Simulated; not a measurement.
# TmSi2Mn2, r2SCAN: a self-consistent calculation at fixed positions

Program: an electronic-structure code (development build), plane waves with its own PAW datasets. The cell is a known structure type with other elements put in, then strained and with its atoms displaced. It was generated, and needn't be a real material.

## Input

Lengths are in Å, energies in eV and positions fractional. Keys for the starting density, mixing and convergence are left out.

```yaml
crystal:
  lattice:
    - [0.003582, 3.8312, 0.018642]
    - [3.934888, 0.003582, 0.022466]
    - [1.939923, 1.893067, -5.213178]
  atoms:
    - { symbol: Tm, position: [0.026829, 0.993433, 0.018928] }
    - { symbol: Si, position: [0.406949, 0.408851, 0.224579] }
    - { symbol: Si, position: [0.581566, 0.665333, 0.776795] }
    - { symbol: Mn, position: [0.759558, 0.251959, 0.482019] }
    - { symbol: Mn, position: [0.341172, 0.769513, 0.468876] }
kpoints:
  mp_grid: { grid: [5, 5, 4], shift: [0.5, 0.5, 0.0] }
magnetization:
  spin_polarized: true
scf:
  occupations: { method: fermi_dirac, width: 0.1443 }
hamiltonian:
  pseudopotentials: { kind: paw }
  xc: r2scan
basis:
  ecutwfc: 500
```

## Result

- Free energy: -22010.9696 eV per cell, -4402.1939 eV per atom (its zero depends on the PAW datasets)
- Energy extrapolated to zero smearing: -22010.8181 eV per cell
- Valence electrons: 61
- k-points at the start of the run: 51
- Spin: collinear
- Total spin moment of the cell: about 1.5 μB

Electrons near each atom are the smooth valence density's integral over a sphere (radii in Å: Tm 1.40, Si 1.40, Mn 1.40). The spheres may overlap, only waves up to 11 Å⁻¹ are summed, and the values aren't ionic charges. The spin moments are the program's own, from other spheres that don't overlap.

| Atom | Electrons | Spin moment, μB |
|---|---|---|
| Tm 1 | 20.90 | 1.64 |
| Si 2 | 3.98 | 0.00 |
| Si 3 | 3.81 | -0.01 |
| Mn 4 | 14.75 | -2.91 |
| Mn 5 | 14.84 | 2.72 |

Long-wave Fourier components of the smooth valence density, as its integral over the cell times exp(-iG·r), in electrons:

| h k l | d, Å | Re | Im |
|---|---|---|---|
| 0 0 1 | 5.233 | -5.41 | -6.41 |
| 0 1 0 | 3.697 | 16.4 | 1.24 |
| 0 1 1 | 3.669 | 14.2 | -0.68 |
| 1 0 0 | 3.609 | 8.51 | -1.22 |
| 1 0 1 | 3.587 | 19.2 | -5.77 |
| 1 1 1 | 2.747 | -2.40 | 0.35 |
| 1 -1 0 | 2.743 | -2.61 | 2.12 |
| 0 1 -1 | 2.625 | 13.3 | 2.47 |
| 0 0 2 | 2.617 | 30.5 | 2.36 |
| 0 1 2 | 2.596 | 14.1 | -3.08 |
| 1 0 -1 | 2.592 | 19.7 | -3.19 |
| 1 0 2 | 2.567 | 10.6 | -5.52 |
| 1 1 0 | 2.447 | 29.6 | -8.19 |
| 1 -1 1 | 2.430 | 30.3 | -6.11 |

This state isn't known to be the ground state. An open f shell has many self-consistent states, and a run often ends in a higher one.
